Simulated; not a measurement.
# Bi8O6, r2SCAN: a self-consistent calculation at fixed positions

Program: an electronic-structure code (development build), plane waves with its own PAW datasets. The system is an isolated atom, molecule or cluster in a periodic box.

## Input

Lengths are in Å, energies in eV and positions fractional. Keys for the starting density, mixing and convergence are left out.

```yaml
crystal:
  lattice:
    - [16.669135, 0.0, 0.0]
    - [0.0, 15.888227, 0.0]
    - [0.0, 0.0, 17.526142]
  atoms:
    - { symbol: Bi, position: [0.507525633, 0.502594039, 0.500822226] }
    - { symbol: O, position: [0.643309044, 0.499057278, 0.471901608] }
    - { symbol: O, position: [0.485824913, 0.454008962, 0.626300314] }
    - { symbol: O, position: [0.570408604, 0.590366902, 0.581620305] }
    - { symbol: O, position: [0.528205228, 0.541200641, 0.37207005] }
    - { symbol: O, position: [0.374259509, 0.497107317, 0.526992777] }
    - { symbol: O, position: [0.441102867, 0.407495427, 0.419732479] }
    - { symbol: Bi, position: [0.551598015, 0.545991261, 0.711595914] }
    - { symbol: Bi, position: [0.541266306, 0.318135621, 0.644989261] }
    - { symbol: Bi, position: [0.303231758, 0.40731902, 0.441232758] }
    - { symbol: Bi, position: [0.460571074, 0.453240563, 0.288404086] }
    - { symbol: Bi, position: [0.479146856, 0.681864379, 0.359487329] }
    - { symbol: Bi, position: [0.696768242, 0.365656488, 0.487448991] }
    - { symbol: Bi, position: [0.35053306, 0.454243148, 0.653642207] }
kpoints:
  mp_grid: { grid: [1, 1, 1], shift: [0.0, 0.0, 0.0] }
magnetization:
  spin_polarized: false
scf:
  occupations: { method: fermi_dirac }
  lower_state_search: "off"
hamiltonian:
  pseudopotentials: { kind: paw }
  xc: r2scan
basis:
  ecutwfc: 500
```

## Result

- Free energy: -102678.5243 eV per cell, -7334.1803 eV per atom (its zero depends on the PAW datasets)
- Energy extrapolated to zero smearing: -102678.2761 eV per cell
- Valence electrons: 156
- k-points at the start of the run: 1
- Spin: not polarised

Electrons near each atom are the smooth valence density's integral over a sphere (radii in Å: Bi 1.40, O 0.95). The spheres may overlap, only waves up to 11 Å⁻¹ are summed, and the values aren't ionic charges.

| Atom | Electrons |
|---|---|
| Bi 1 | 12.66 |
| O 2 | 5.42 |
| O 3 | 5.60 |
| O 4 | 5.45 |
| O 5 | 5.50 |
| O 6 | 5.54 |
| O 7 | 5.52 |
| Bi 8 | 12.57 |
| Bi 9 | 12.63 |
| Bi 10 | 12.60 |
| Bi 11 | 12.58 |
| Bi 12 | 12.62 |
| Bi 13 | 12.60 |
| Bi 14 | 12.63 |

Long-wave Fourier components of the smooth valence density, as its integral over the cell times exp(-iG·r), in electrons:

| h k l | d, Å | Re | Im |
|---|---|---|---|
| 0 0 1 | 17.526 | -107 | 5.88 |
| 1 0 0 | 16.669 | -120 | -6.64 |
| 0 1 0 | 15.888 | -124 | -23.0 |
| 1 0 1 | 12.079 | 71.7 | -2.21 |
| 1 0 -1 | 12.079 | 83.8 | 7.08 |
| 0 1 1 | 11.771 | 96.1 | 13.6 |
| 0 1 -1 | 11.771 | 73.7 | 26.1 |
| 1 1 0 | 11.501 | 94.2 | 17.8 |
| 1 -1 0 | 11.501 | 96.0 | 0.91 |
| 1 1 1 | 9.615 | -71.8 | -7.00 |
| 1 1 -1 | 9.615 | -53.4 | -16.7 |
| 1 -1 1 | 9.615 | -45.7 | 6.17 |
| 1 -1 -1 | 9.615 | -75.4 | -2.71 |
| 0 0 2 | 8.763 | 19.3 | -1.53 |

This state isn't known to be the ground state.
